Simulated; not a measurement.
# Mg4In4C, a composed functional: a self-consistent calculation at fixed positions

Program: an electronic-structure code (development build), plane waves with its own PAW datasets. The cell is a crystal's, with a point defect. It was generated, and needn't be a real material.

## Input

Lengths are in Å, energies in eV and positions fractional. Keys for the starting density, mixing and convergence are left out.

```yaml
crystal:
  lattice:
    - [4.507547, -0.023264, -0.026359]
    - [-0.023264, 4.547149, -0.024019]
    - [-0.050553, -0.046066, 8.62389]
  atoms:
    - { symbol: Mg, position: [0.006686, 0.496062, 0.247585] }
    - { symbol: Mg, position: [0.99744, 0.512678, 0.74964] }
    - { symbol: Mg, position: [0.518915, 0.012602, 0.248847] }
    - { symbol: Mg, position: [0.491373, 0.00913, 0.749143] }
    - { symbol: In, position: [0.015156, 0.003232, 0.994495] }
    - { symbol: In, position: [0.006976, 0.990319, 0.500359] }
    - { symbol: In, position: [0.51099, 0.502429, 0.998259] }
    - { symbol: In, position: [0.490215, 0.508606, 0.504305] }
    - { symbol: C, position: [0.552951, 0.435826, 0.24591] }
kpoints:
  mp_grid: { grid: [4, 4, 2], shift: [0.5, 0.0, 0.0] }
magnetization:
  spin_polarized: false
scf:
  occupations: { method: fermi_dirac }
  lower_state_search: "off"
hamiltonian:
  pseudopotentials: { kind: paw }
  xc: { exchange: { b88: 0.61, rpw86: 0.39 }, correlation: pbesol }
total_charge: 1
basis:
  ecutwfc: 420
```

## Result

- Free energy: -30536.2039 eV per cell, -3392.9115 eV per atom (its zero depends on the PAW datasets)
- Energy extrapolated to zero smearing: -30536.1555 eV per cell
- Valence electrons: 95
- k-points at the start of the run: 16
- Spin: not polarised

Electrons near each atom are the smooth valence density's integral over a sphere (radii in Å: Mg 1.40, In 1.40, C 1.06). The spheres may overlap, only waves up to 11 Å⁻¹ are summed, and the values aren't ionic charges.

| Atom | Electrons |
|---|---|
| Mg 1 | 9.08 |
| Mg 2 | 8.85 |
| Mg 3 | 9.21 |
| Mg 4 | 8.85 |
| In 5 | 11.50 |
| In 6 | 11.50 |
| In 7 | 11.58 |
| In 8 | 11.53 |
| C 9 | 3.77 |

Long-wave Fourier components of the smooth valence density, as its integral over the cell times exp(-iG·r), in electrons:

| h k l | d, Å | Re | Im |
|---|---|---|---|
| 0 0 1 | 8.623 | 0.23 | -2.88 |
| 0 1 0 | 4.547 | -3.01 | -0.91 |
| 1 0 0 | 4.507 | -3.03 | 0.12 |
| 0 0 2 | 4.311 | 3.00 | -0.34 |
| 0 1 -1 | 4.040 | 2.13 | -4.04 |
| 1 0 -1 | 4.014 | -2.03 | -2.10 |
| 0 1 1 | 4.004 | -2.45 | 1.70 |
| 1 0 1 | 3.975 | 1.97 | 3.61 |
| 1 -1 0 | 3.218 | 4.94 | -3.54 |
| 1 1 0 | 3.184 | 5.59 | 0.84 |
| 0 1 -2 | 3.145 | 2.45 | 1.59 |
| 1 0 -2 | 3.134 | 2.35 | -3.02 |
| 0 1 2 | 3.112 | 2.35 | 3.46 |
| 1 0 2 | 3.097 | 2.42 | -1.37 |

This state isn't known to be the ground state.
